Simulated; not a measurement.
# I2O4, LDA: a self-consistent calculation at fixed positions

Program: an electronic-structure code (development build), plane waves with its own PAW datasets. The cell is disordered. It was generated, and needn't be a real material.

## Input

Lengths are in Å, energies in eV and positions fractional. Keys for the starting density, mixing and convergence are left out.

```yaml
crystal:
  lattice:
    - [4.723846, 0.170818, 0.34796]
    - [-0.549577, 4.155361, -0.2932]
    - [-0.578858, -0.533008, 4.999318]
  atoms:
    - { symbol: I, position: [0.84754, 0.87247, 0.126224] }
    - { symbol: I, position: [0.646941, 0.27563, 0.683552] }
    - { symbol: O, position: [0.9838, 0.797247, 0.620251] }
    - { symbol: O, position: [0.279256, 0.471695, 0.061748] }
    - { symbol: O, position: [0.140133, 0.309441, 0.47693] }
    - { symbol: O, position: [0.380962, 0.732203, 0.446835] }
kpoints:
  mp_grid: { grid: [4, 5, 4], shift: [0.0, 0.0, 0.5] }
magnetization:
  spin_polarized: false
scf:
  occupations: { method: fermi_dirac }
  lower_state_search: "off"
hamiltonian:
  pseudopotentials: { kind: paw }
  xc: lda
basis:
  ecutwfc: 420
```

## Result

- Free energy: -16914.6129 eV per cell, -2819.1022 eV per atom (its zero depends on the PAW datasets)
- Energy extrapolated to zero smearing: -16914.5111 eV per cell
- Valence electrons: 58
- k-points at the start of the run: 40
- Spin: not polarised

Electrons near each atom are the smooth valence density's integral over a sphere (radii in Å: I 1.40, O 0.95). The spheres may overlap, only waves up to 11 Å⁻¹ are summed, and the values aren't ionic charges.

| Atom | Electrons |
|---|---|
| I 1 | 14.72 |
| I 2 | 14.68 |
| O 3 | 5.25 |
| O 4 | 5.20 |
| O 5 | 5.22 |
| O 6 | 5.19 |

Long-wave Fourier components of the smooth valence density, as its integral over the cell times exp(-iG·r), in electrons:

| h k l | d, Å | Re | Im |
|---|---|---|---|
| 0 0 1 | 4.987 | -5.17 | 1.82 |
| 1 0 0 | 4.707 | 3.43 | 8.97 |
| 0 1 0 | 4.124 | 0.74 | 0.94 |
| 1 0 -1 | 3.535 | 8.63 | 11.2 |
| 0 1 -1 | 3.470 | -10.1 | 9.98 |
| 1 0 1 | 3.322 | -1.93 | -1.63 |
| 1 -1 0 | 3.284 | 6.10 | 1.59 |
| 0 1 1 | 2.950 | 14.1 | 1.64 |
| 1 1 0 | 2.948 | 6.79 | 18.5 |
| 1 -1 1 | 2.859 | 22.8 | -8.14 |
| 1 1 -1 | 2.731 | -4.31 | 0.43 |
| 1 -1 -1 | 2.639 | -3.12 | 14.1 |
| 0 0 2 | 2.494 | 3.63 | -17.6 |
| 1 1 1 | 2.380 | -3.32 | 15.8 |

This state isn't known to be the ground state.
